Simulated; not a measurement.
# Sc4Nb4Hg6, a composed functional: a self-consistent calculation at fixed positions

Program: an electronic-structure code (development build), plane waves with its own PAW datasets. The cell is a known structure type with other elements put in, at an estimated volume. It was generated, and needn't be a real material.

## Input

Lengths are in Å, energies in eV and positions fractional. Keys for the starting density, mixing and convergence are left out.

```yaml
crystal:
  lattice:
    - [-4.22355412, 4.22355412, 4.22355412]
    - [4.22355412, -4.22355412, 4.22355412]
    - [4.22355412, 4.22355412, -4.22355412]
  atoms:
    - { symbol: Sc, position: [0.548, 0.548, 0.548] }
    - { symbol: Sc, position: [0.5, 0.0, 0.952] }
    - { symbol: Sc, position: [0.952, 0.5, 0.0] }
    - { symbol: Sc, position: [0.0, 0.952, 0.5] }
    - { symbol: Nb, position: [0.04, 0.04, 0.04] }
    - { symbol: Nb, position: [0.5, 0.0, 0.46] }
    - { symbol: Nb, position: [0.46, 0.5, 0.0] }
    - { symbol: Nb, position: [0.0, 0.46, 0.5] }
    - { symbol: Hg, position: [0.25, 0.554, 0.304] }
    - { symbol: Hg, position: [0.75, 0.946, 0.196] }
    - { symbol: Hg, position: [0.304, 0.25, 0.554] }
    - { symbol: Hg, position: [0.196, 0.75, 0.946] }
    - { symbol: Hg, position: [0.554, 0.304, 0.25] }
    - { symbol: Hg, position: [0.946, 0.196, 0.75] }
kpoints:
  mp_grid: { grid: [3, 3, 3], shift: [0.0, 0.0, 0.0] }
magnetization:
  spin_polarized: false
scf:
  occupations: { method: fermi_dirac }
  lower_state_search: "off"
hamiltonian:
  pseudopotentials: { kind: paw }
  xc: { exchange: b88, correlation: pbe }
basis:
  ecutwfc: 420
```

## Result

- Free energy: -109947.9393 eV per cell, -7853.4242 eV per atom (its zero depends on the PAW datasets)
- Energy extrapolated to zero smearing: -109947.7092 eV per cell
- Valence electrons: 216
- k-points at the start of the run: 4
- Spin: not polarised

Electrons near each atom are the smooth valence density's integral over a sphere (radii in Å: Sc 1.40, Nb 1.40, Hg 1.40). The spheres may overlap, only waves up to 11 Å⁻¹ are summed, and the values aren't ionic charges.

| Atom | Electrons |
|---|---|
| Sc 1 | 10.13 |
| Sc 2 | 10.13 |
| Sc 3 | 10.13 |
| Sc 4 | 10.13 |
| Nb 5 | 11.13 |
| Nb 6 | 11.13 |
| Nb 7 | 11.13 |
| Nb 8 | 11.13 |
| Hg 9 | 19.11 |
| Hg 10 | 19.11 |
| Hg 11 | 19.11 |
| Hg 12 | 19.11 |
| Hg 13 | 19.11 |
| Hg 14 | 19.11 |

Long-wave Fourier components of the smooth valence density, as its integral over the cell times exp(-iG·r), in electrons:

| h k l | d, Å | Re | Im |
|---|---|---|---|
| 0 0 1 | 5.973 | 0.00 | -21.3 |
| 0 1 0 | 5.973 | 0.00 | -21.3 |
| 0 1 -1 | 5.973 | 0.00 | 21.3 |
| 1 0 0 | 5.973 | 0.00 | -21.3 |
| 1 0 -1 | 5.973 | 0.00 | -21.3 |
| 1 -1 0 | 5.973 | 0.00 | 21.3 |
| 1 1 -1 | 4.224 | -19.5 | 0.00 |
| 1 -1 1 | 4.224 | -19.5 | 0.00 |
| 1 -1 -1 | 4.224 | -19.5 | 0.00 |
| 0 1 1 | 3.449 | 15.3 | 27.6 |
| 0 1 -2 | 3.449 | 15.3 | 27.6 |
| 0 2 -1 | 3.449 | -15.3 | 27.6 |
| 1 0 1 | 3.449 | 15.3 | 27.6 |
| 1 0 -2 | 3.449 | -15.3 | -27.6 |

This state isn't known to be the ground state.
